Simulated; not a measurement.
# Ir2CB2Ce, r2SCAN: a self-consistent calculation at fixed positions

Program: an electronic-structure code (development build), plane waves with its own PAW datasets. The cell is strained, with displaced atoms. It was generated, and needn't be a real material.

## Input

Lengths are in Å, energies in eV and positions fractional. Keys for the starting density, mixing and convergence are left out.

```yaml
crystal:
  lattice:
    - [-0.003366, 3.935704, -0.001898]
    - [3.937408, -0.003366, -0.001214]
    - [1.968654, 1.968722, -5.296941]
  atoms:
    - { symbol: Ir, position: [0.74162, 0.22809, 0.517081], spin: 1.0 }
    - { symbol: Ir, position: [0.223058, 0.72984, 0.50539], spin: 1.0 }
    - { symbol: C, position: [0.00131, 0.016676, 0.010665], spin: 0.0 }
    - { symbol: B, position: [0.155979, 0.135415, 0.705489], spin: 0.0 }
    - { symbol: B, position: [0.858707, 0.865268, 0.27662], spin: 0.0 }
    - { symbol: Ce, position: [0.525664, 0.503192, 0.982633], spin: 1.0 }
kpoints:
  mp_grid: { grid: [5, 5, 4], shift: [0.5, 0.5, 0.5] }
magnetization:
  spin_polarized: true
scf:
  occupations: { method: cold, width: 0.0991 }
hamiltonian:
  pseudopotentials: { kind: paw }
  xc: r2scan
basis:
  ecutwfc: 500
```

## Result

- Free energy: -31055.3252 eV per cell, -5175.8875 eV per atom (its zero depends on the PAW datasets)
- Energy extrapolated to zero smearing: -31055.3241 eV per cell
- Valence electrons: 56
- k-points at the start of the run: 50
- Spin: collinear
- Total spin moment of the cell: about 0.5 μB

Electrons near each atom are the smooth valence density's integral over a sphere (radii in Å: Ir 1.40, C 1.06, B 1.15, Ce 1.40). The spheres may overlap, only waves up to 11 Å⁻¹ are summed, and the values aren't ionic charges. The spin moments are the program's own, from other spheres that don't overlap.

| Atom | Electrons | Spin moment, μB |
|---|---|---|
| Ir 1 | 16.23 | -0.07 |
| Ir 2 | 16.21 | -0.07 |
| C 3 | 4.16 | -0.03 |
| B 4 | 3.26 | 0.00 |
| B 5 | 3.43 | 0.00 |
| Ce 6 | 9.26 | 0.62 |

Long-wave Fourier components of the smooth valence density, as its integral over the cell times exp(-iG·r), in electrons:

| h k l | d, Å | Re | Im |
|---|---|---|---|
| 0 0 1 | 5.295 | -17.5 | 2.67 |
| 0 1 1 | 3.691 | -0.42 | -0.91 |
| 1 0 1 | 3.690 | -3.15 | 0.03 |
| 0 1 0 | 3.690 | -0.74 | -0.16 |
| 1 0 0 | 3.688 | 0.35 | 1.04 |
| 1 -1 0 | 2.786 | -9.89 | -0.08 |
| 1 1 1 | 2.781 | -9.54 | -3.88 |
| 0 0 2 | 2.648 | 20.7 | -2.27 |
| 0 1 2 | 2.629 | -4.51 | -1.47 |
| 1 0 2 | 2.629 | -1.01 | -0.75 |
| 0 1 -1 | 2.628 | -3.93 | 0.37 |
| 1 0 -1 | 2.627 | -3.54 | 1.23 |
| 1 -1 1 | 2.466 | 20.4 | -1.53 |
| 1 -1 -1 | 2.465 | 20.1 | 0.47 |

This state isn't known to be the ground state. An open f shell has many self-consistent states, and a run often ends in a higher one.
